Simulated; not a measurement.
# Ir2CGa2Ce, r2SCAN: a self-consistent calculation at fixed positions

Program: an electronic-structure code (development build), plane waves with its own PAW datasets. The cell is a known structure type with other elements put in, at an estimated volume. It was generated, and needn't be a real material.

## Input

Lengths are in Å, energies in eV and positions fractional. Keys for the starting density, mixing and convergence are left out.

```yaml
crystal:
  lattice:
    - [0.0, 4.145105, 0.0]
    - [4.145105, 0.0, 0.0]
    - [2.072552, 2.072552, -5.576883]
  atoms:
    - { symbol: Ir, position: [0.75, 0.25, 0.5] }
    - { symbol: Ir, position: [0.25, 0.75, 0.5] }
    - { symbol: C, position: [0.0, 0.0, 0.0] }
    - { symbol: Ga, position: [0.145, 0.145, 0.71] }
    - { symbol: Ga, position: [0.855, 0.855, 0.29] }
    - { symbol: Ce, position: [0.5, 0.5, 0.0] }
kpoints:
  mp_grid: { grid: [5, 5, 3], shift: [0.0, 0.0, 0.0] }
magnetization:
  spin_polarized: false
scf:
  occupations: { method: tetrahedron }
  lower_state_search: standard
hamiltonian:
  pseudopotentials: { kind: paw }
  xc: r2scan
total_charge: -1
basis:
  ecutwfc: 500
```

## Result

- Free energy: -38301.6609 eV per cell, -6383.6102 eV per atom (its zero depends on the PAW datasets)
- Valence electrons: 77
- k-points at the start of the run: 24
- Spin: not polarised

Electrons near each atom are the smooth valence density's integral over a sphere (radii in Å: Ir 1.40, C 1.06, Ga 1.40, Ce 1.40). The spheres may overlap, only waves up to 11 Å⁻¹ are summed, and the values aren't ionic charges.

| Atom | Electrons |
|---|---|
| Ir 1 | 16.40 |
| Ir 2 | 16.40 |
| C 3 | 4.43 |
| Ga 4 | 13.83 |
| Ga 5 | 13.83 |
| Ce 6 | 9.27 |

Long-wave Fourier components of the smooth valence density, as its integral over the cell times exp(-iG·r), in electrons:

| h k l | d, Å | Re | Im |
|---|---|---|---|
| 0 0 1 | 5.577 | -22.5 | 0.00 |
| 0 1 0 | 3.885 | 9.20 | 0.00 |
| 0 1 1 | 3.885 | 9.20 | 0.00 |
| 1 0 0 | 3.885 | 9.20 | 0.00 |
| 1 0 1 | 3.885 | 9.20 | 0.00 |
| 1 1 1 | 2.931 | 5.20 | 0.00 |
| 1 -1 0 | 2.931 | 5.20 | 0.00 |
| 0 0 2 | 2.788 | 9.47 | 0.00 |
| 0 1 2 | 2.768 | -17.5 | 0.00 |
| 0 1 -1 | 2.768 | -17.5 | 0.00 |
| 1 0 2 | 2.768 | -17.5 | 0.00 |
| 1 0 -1 | 2.768 | -17.5 | 0.00 |
| 1 1 0 | 2.595 | 18.4 | 0.00 |
| 1 1 2 | 2.595 | 18.4 | 0.00 |

This state isn't known to be the ground state.
